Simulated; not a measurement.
# C4La2B4, PBE0: a self-consistent calculation at fixed positions

Program: an electronic-structure code (development build), plane waves with its own PAW datasets. The cell is strained, with displaced atoms. It was generated, and needn't be a real material.

## Input

Lengths are in Å, energies in eV and positions fractional. Keys for the starting density, mixing and convergence are left out.

```yaml
crystal:
  lattice:
    - [3.762441, -0.011287, 0.076506]
    - [-0.011287, 3.654793, 0.165756]
    - [0.158619, 0.343661, 7.8621]
  atoms:
    - { symbol: C, position: [0.164474, 0.515321, 0.236469] }
    - { symbol: C, position: [0.488113, 0.842446, 0.761821] }
    - { symbol: C, position: [0.825838, 0.522269, 0.256568] }
    - { symbol: C, position: [0.517239, 0.176585, 0.737992] }
    - { symbol: La, position: [0.990127, 0.976023, 0.992487] }
    - { symbol: La, position: [0.001402, 0.994834, 0.503832] }
    - { symbol: B, position: [0.490597, 0.227832, 0.248321] }
    - { symbol: B, position: [0.220437, 0.498091, 0.762936] }
    - { symbol: B, position: [0.481081, 0.771772, 0.24126] }
    - { symbol: B, position: [0.718643, 0.512485, 0.751649] }
kpoints:
  mp_grid: { grid: [3, 3, 1], shift: [0, 0, 0] }
magnetization:
  spin_polarized: false
scf:
  occupations: { method: fermi_dirac, width: 0.0227 }
hamiltonian:
  pseudopotentials: { kind: paw }
  xc: pbe0
basis:
  ecutwfc: 420
```

## Result

The hybrid ran on the mesh above. Its free energy and density were then corrected to a 5×5×3 mesh, by adding the change that a PBE run showed between the two meshes.

- Free energy: -14135.0637 eV per cell, -1413.5064 eV per atom (its zero depends on the PAW datasets)
- Valence electrons: 50
- k-points at the start of the run: 5
- Spin: not polarised

Electrons near each atom are the smooth valence density's integral over a sphere (radii in Å: C 1.06, La 1.40, B 1.15). The spheres may overlap, only waves up to 11 Å⁻¹ are summed, and the values aren't ionic charges.

| Atom | Electrons |
|---|---|
| C 1 | 4.82 |
| C 2 | 4.98 |
| C 3 | 4.71 |
| C 4 | 4.97 |
| La 5 | 8.41 |
| La 6 | 8.34 |
| B 7 | 3.52 |
| B 8 | 3.50 |
| B 9 | 3.82 |
| B 10 | 3.97 |

Long-wave Fourier components of the smooth valence density, as its integral over the cell times exp(-iG·r), in electrons:

| h k l | d, Å | Re | Im |
|---|---|---|---|
| 0 0 1 | 7.833 | 0.58 | 0.65 |
| 0 0 2 | 3.917 | -7.63 | 0.12 |
| 1 0 0 | 3.760 | 4.55 | 0.16 |
| 0 1 0 | 3.644 | 4.78 | 1.62 |
| 1 0 1 | 3.445 | -0.36 | -4.23 |
| 0 1 1 | 3.423 | 0.37 | 5.35 |
| 1 0 -1 | 3.337 | 0.34 | 3.86 |
| 0 1 -1 | 3.197 | -0.88 | -3.18 |
| 0 1 2 | 2.795 | 10.8 | 0.26 |
| 1 0 2 | 2.770 | 11.3 | 0.47 |
| 1 0 -2 | 2.659 | 11.0 | -0.06 |
| 1 -1 0 | 2.628 | 1.34 | -0.81 |
| 0 0 3 | 2.611 | -0.77 | 0.71 |
| 1 1 0 | 2.605 | 1.67 | 0.95 |

This state isn't known to be the ground state.
